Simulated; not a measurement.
# TiPbO3, HSE06: a self-consistent calculation at fixed positions

Program: an electronic-structure code (development build), plane waves with its own PAW datasets. The cell matches entry 1525905 of the Crystallography Open Database, at 0.989 times its volume per atom.

## Input

Lengths are in Å, energies in eV and positions fractional. Keys for the starting density, mixing and convergence are left out.

```yaml
crystal:
  lattice:
    - [3.885645, 0.0, 0.0]
    - [0.0, 3.885645, 0.0]
    - [0.0, 0.0, 4.135404]
  atoms:
    - { symbol: Ti, position: [0.0, 0.0, 0.0337], spin: 1.0 }
    - { symbol: Pb, position: [0.5, 0.5, 0.5] }
    - { symbol: O, position: [0.0, 0.0, 0.6088] }
    - { symbol: O, position: [0.5, 0.0, 0.1123] }
    - { symbol: O, position: [0.0, 0.5, 0.1123] }
kpoints:
  mp_grid: { grid: [3, 3, 3], shift: [0, 0, 0] }
magnetization:
  spin_polarized: true
scf:
  occupations: { method: fermi_dirac }
hamiltonian:
  pseudopotentials: { kind: paw }
  xc: hse06
basis:
  ecutwfc: 420
```

## Result

The hybrid ran on the mesh above. Its free energy and density were then corrected to a 5×5×4 mesh, by adding the change that a PBE run showed between the two meshes.

- Free energy: -16114.9059 eV per cell, -3222.9812 eV per atom (its zero depends on the PAW datasets)
- Valence electrons: 44
- k-points at the start of the run: 6
- Spin: collinear, with every site's spin moment under 0.01 μB

Electrons near each atom are the smooth valence density's integral over a sphere (radii in Å: Ti 1.40, Pb 1.40, O 0.95). The spheres may overlap, only waves up to 11 Å⁻¹ are summed, and the values aren't ionic charges.

| Atom | Electrons |
|---|---|
| Ti 1 | 12.04 |
| Pb 2 | 11.82 |
| O 3 | 5.75 |
| O 4 | 5.76 |
| O 5 | 5.76 |

Long-wave Fourier components of the smooth valence density, as its integral over the cell times exp(-iG·r), in electrons:

| h k l | d, Å | Re | Im |
|---|---|---|---|
| 0 0 1 | 4.135 | 2.84 | -5.25 |
| 0 1 0 | 3.886 | 4.30 | 0.00 |
| 1 0 0 | 3.886 | 4.30 | 0.00 |
| 0 1 1 | 2.832 | 10.3 | 1.32 |
| 0 1 -1 | 2.832 | 10.3 | -1.32 |
| 1 0 1 | 2.832 | 10.3 | 1.32 |
| 1 0 -1 | 2.832 | 10.3 | -1.32 |
| 1 1 0 | 2.748 | 9.11 | 0.00 |
| 1 -1 0 | 2.748 | 9.11 | 0.00 |
| 1 1 1 | 2.288 | -8.22 | 5.86 |
| 1 1 -1 | 2.288 | -8.22 | -5.86 |
| 1 -1 1 | 2.288 | -8.22 | 5.86 |
| 1 -1 -1 | 2.288 | -8.22 | -5.86 |
| 0 0 2 | 2.068 | 10.7 | -11.5 |

This state isn't known to be the ground state. A hybrid can settle in a wrong state on a partly filled d or f shell, so these values are doubtful.
